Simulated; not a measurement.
# Se3, LDA: a self-consistent calculation at fixed positions

Program: an electronic-structure code (development build), plane waves with its own PAW datasets. The cell matches entry 9012501 of the Crystallography Open Database, at 1.030 times its volume per atom.

## Input

Lengths are in Å, energies in eV and positions fractional. Keys for the starting density, mixing and convergence are left out.

```yaml
crystal:
  lattice:
    - [4.40978529, 0.0, 0.0]
    - [-2.20489265, 3.81898597, 0.0]
    - [0.0, 0.0, 5.00304897]
  atoms:
    - { symbol: Se, position: [0.2254, 0.0, 0.33333] }
    - { symbol: Se, position: [0.0, 0.2254, 0.66666] }
    - { symbol: Se, position: [0.7746, 0.7746, 0.0] }
kpoints:
  mp_grid: { grid: [5, 5, 4], shift: [0.0, 0.0, 0.0] }
magnetization:
  spin_polarized: false
scf:
  occupations: { method: fermi_dirac }
hamiltonian:
  pseudopotentials: { kind: paw }
  xc: lda
basis:
  ecutwfc: 420
```

## Result

- Free energy: -16149.5931 eV per cell, -5383.1977 eV per atom (its zero depends on the PAW datasets)
- Energy extrapolated to zero smearing: -16149.5928 eV per cell
- Valence electrons: 48
- k-points at the start of the run: 17
- Spin: not polarised

Electrons near each atom are the smooth valence density's integral over a sphere (radii in Å: Se 1.40). The spheres may overlap, only waves up to 11 Å⁻¹ are summed, and the values aren't ionic charges.

| Atom | Electrons |
|---|---|
| Se 1 | 14.89 |
| Se 2 | 14.89 |
| Se 3 | 14.89 |

Long-wave Fourier components of the smooth valence density, as its integral over the cell times exp(-iG·r), in electrons:

| h k l | d, Å | Re | Im |
|---|---|---|---|
| 1 0 0 | 3.819 | 16.1 | 0.00 |
| 1 -1 0 | 3.819 | 16.1 | 0.00 |
| 0 1 0 | 3.819 | 16.1 | 0.00 |
| 1 0 1 | 3.036 | -13.9 | 24.1 |
| 1 0 -1 | 3.036 | 4.67 | 8.10 |
| 1 -1 1 | 3.036 | -9.35 | 0.00 |
| 1 -1 -1 | 3.036 | 27.9 | 0.00 |
| 0 1 1 | 3.036 | 4.67 | 8.10 |
| 0 1 -1 | 3.036 | -13.9 | 24.1 |
| 2 -1 0 | 2.205 | -5.55 | 14.1 |
| 1 1 0 | 2.205 | -5.55 | -14.1 |
| 1 -2 0 | 2.205 | -5.55 | -14.1 |
| 1 0 2 | 2.093 | 3.63 | 6.28 |
| 1 0 -2 | 2.093 | -10.5 | 18.1 |

This state isn't known to be the ground state.
